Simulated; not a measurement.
# Lu4Pd4Pb2, a composed functional: a self-consistent calculation at fixed positions

Program: an electronic-structure code (development build), plane waves with its own PAW datasets. The cell is a known structure type with other elements put in, at an estimated volume. It was generated, and needn't be a real material.

## Input

Lengths are in Å, energies in eV and positions fractional. Keys for the starting density, mixing and convergence are left out.

```yaml
crystal:
  lattice:
    - [7.643739, 0.0, 0.0]
    - [0.0, 7.643739, 0.0]
    - [0.0, 0.0, 3.735975]
  atoms:
    - { symbol: Lu, position: [0.1773, 0.6773, 0.5] }
    - { symbol: Lu, position: [0.3227, 0.1773, 0.5] }
    - { symbol: Lu, position: [0.8227, 0.3227, 0.5] }
    - { symbol: Lu, position: [0.6773, 0.8227, 0.5] }
    - { symbol: Pd, position: [0.376, 0.876, 0.0] }
    - { symbol: Pd, position: [0.124, 0.376, 0.0] }
    - { symbol: Pd, position: [0.624, 0.124, 0.0] }
    - { symbol: Pd, position: [0.876, 0.624, 0.0] }
    - { symbol: Pb, position: [0.0, 0.0, 0.0] }
    - { symbol: Pb, position: [0.5, 0.5, 0.0] }
kpoints:
  mp_grid: { grid: [3, 3, 5], shift: [0.5, 0.5, 0.5] }
magnetization:
  spin_polarized: false
scf:
  occupations: { method: fermi_dirac }
  lower_state_search: "off"
hamiltonian:
  pseudopotentials: { kind: paw }
  xc: { exchange: r2scan, correlation: pbesol }
basis:
  ecutwfc: 500
```

## Result

- Free energy: -110876.8916 eV per cell, -11087.6892 eV per atom (its zero depends on the PAW datasets)
- Energy extrapolated to zero smearing: -110876.8233 eV per cell
- Valence electrons: 200
- k-points at the start of the run: 9
- Spin: not polarised

Electrons near each atom are the smooth valence density's integral over a sphere (radii in Å: Lu 1.40, Pd 1.40, Pb 1.40). The spheres may overlap, only waves up to 11 Å⁻¹ are summed, and the values aren't ionic charges.

| Atom | Electrons |
|---|---|
| Lu 1 | 22.82 |
| Lu 2 | 22.82 |
| Lu 3 | 22.82 |
| Lu 4 | 22.82 |
| Pd 5 | 17.45 |
| Pd 6 | 17.45 |
| Pd 7 | 17.45 |
| Pd 8 | 17.45 |
| Pb 9 | 12.12 |
| Pb 10 | 12.12 |

Long-wave Fourier components of the smooth valence density, as its integral over the cell times exp(-iG·r), in electrons:

| h k l | d, Å | Re | Im |
|---|---|---|---|
| 1 1 0 | 5.405 | -26.1 | 0.00 |
| 1 -1 0 | 5.405 | -26.1 | 0.00 |
| 0 2 0 | 3.822 | -27.9 | 0.00 |
| 2 0 0 | 3.822 | -27.9 | 0.00 |
| 0 0 1 | 3.736 | -4.01 | 0.00 |
| 1 2 0 | 3.418 | -16.1 | 0.00 |
| 1 -2 0 | 3.418 | 16.1 | 0.00 |
| 2 1 0 | 3.418 | 16.1 | 0.00 |
| 2 -1 0 | 3.418 | -16.1 | 0.00 |
| 1 1 1 | 3.073 | 4.83 | 0.00 |
| 1 1 -1 | 3.073 | 4.83 | 0.00 |
| 1 -1 1 | 3.073 | 4.83 | 0.00 |
| 1 -1 -1 | 3.073 | 4.83 | 0.00 |
| 2 2 0 | 2.703 | 37.5 | 0.00 |

This state isn't known to be the ground state.
